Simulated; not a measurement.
# Rb2Cl6V2, r2SCAN: a self-consistent calculation at fixed positions

Program: an electronic-structure code (development build), plane waves with its own PAW datasets. The cell is a slab in vacuum. It was generated, and needn't be a real material.

## Input

Lengths are in Å, energies in eV and positions fractional. Keys for the starting density, mixing and convergence are left out.

```yaml
crystal:
  lattice:
    - [9.316183, 0.0, 0.0]
    - [-2.724563, 6.511999, 0.0]
    - [0.0, 0.0, 19.93374732]
  atoms:
    - { symbol: Rb, position: [0.928265, 0.454724, 0.56982468] }
    - { symbol: Rb, position: [0.341465, 0.161391, 0.53602178] }
    - { symbol: Cl, position: [0.084397, 0.294818, 0.42834954] }
    - { symbol: Cl, position: [0.672685, 0.08962, 0.46351876] }
    - { symbol: Cl, position: [0.349585, 0.672403, 0.53602436] }
    - { symbol: Cl, position: [0.678663, 0.588411, 0.46091973] }
    - { symbol: Cl, position: [0.08535, 0.79507, 0.42641255] }
    - { symbol: Cl, position: [0.932057, 0.965962, 0.57358745] }
    - { symbol: V, position: [0.640559, 0.816895, 0.55293486] }
    - { symbol: V, position: [0.877894, 0.943201, 0.44341529] }
kpoints:
  mp_grid: { grid: [2, 3, 1], shift: [0.0, 0.5, 0.0] }
magnetization:
  spin_polarized: false
scf:
  occupations: { method: fermi_dirac }
  lower_state_search: "off"
hamiltonian:
  pseudopotentials: { kind: paw }
  xc: r2scan
efield:
  axis: 3
  dipole_correction: true
basis:
  ecutwfc: 500
```

## Result

- Free energy: -18901.9626 eV per cell, -1890.1963 eV per atom (its zero depends on the PAW datasets)
- Energy extrapolated to zero smearing: -18901.7485 eV per cell
- Valence electrons: 86
- k-points at the start of the run: 4
- Spin: not polarised

Electrons near each atom are the smooth valence density's integral over a sphere (radii in Å: Rb 1.40, Cl 1.28, V 1.40). The spheres may overlap, only waves up to 11 Å⁻¹ are summed, and the values aren't ionic charges.

| Atom | Electrons |
|---|---|
| Rb 1 | 7.43 |
| Rb 2 | 7.43 |
| Cl 3 | 6.17 |
| Cl 4 | 6.21 |
| Cl 5 | 6.18 |
| Cl 6 | 6.21 |
| Cl 7 | 6.17 |
| Cl 8 | 6.22 |
| V 9 | 11.74 |
| V 10 | 11.68 |

Long-wave Fourier components of the smooth valence density, as its integral over the cell times exp(-iG·r), in electrons:

| h k l | d, Å | Re | Im |
|---|---|---|---|
| 0 0 1 | 19.934 | -79.4 | 0.45 |
| 0 0 2 | 9.967 | 61.5 | -0.79 |
| 1 0 0 | 8.594 | 11.4 | 16.7 |
| 1 0 1 | 7.892 | -9.53 | -20.8 |
| 1 0 -1 | 7.892 | -8.63 | -10.3 |
| 0 0 3 | 6.645 | -37.3 | 1.03 |
| 1 -1 0 | 6.547 | 14.6 | 13.8 |
| 0 1 0 | 6.512 | 15.3 | 13.2 |
| 1 0 2 | 6.509 | 2.95 | 22.0 |
| 1 0 -2 | 6.509 | 2.94 | 2.93 |
| 1 -1 1 | 6.220 | -15.5 | -15.0 |
| 1 -1 -1 | 6.220 | -11.6 | -10.8 |
| 0 1 1 | 6.190 | -15.9 | -14.2 |
| 0 1 -1 | 6.190 | -12.6 | -10.2 |

This state isn't known to be the ground state.
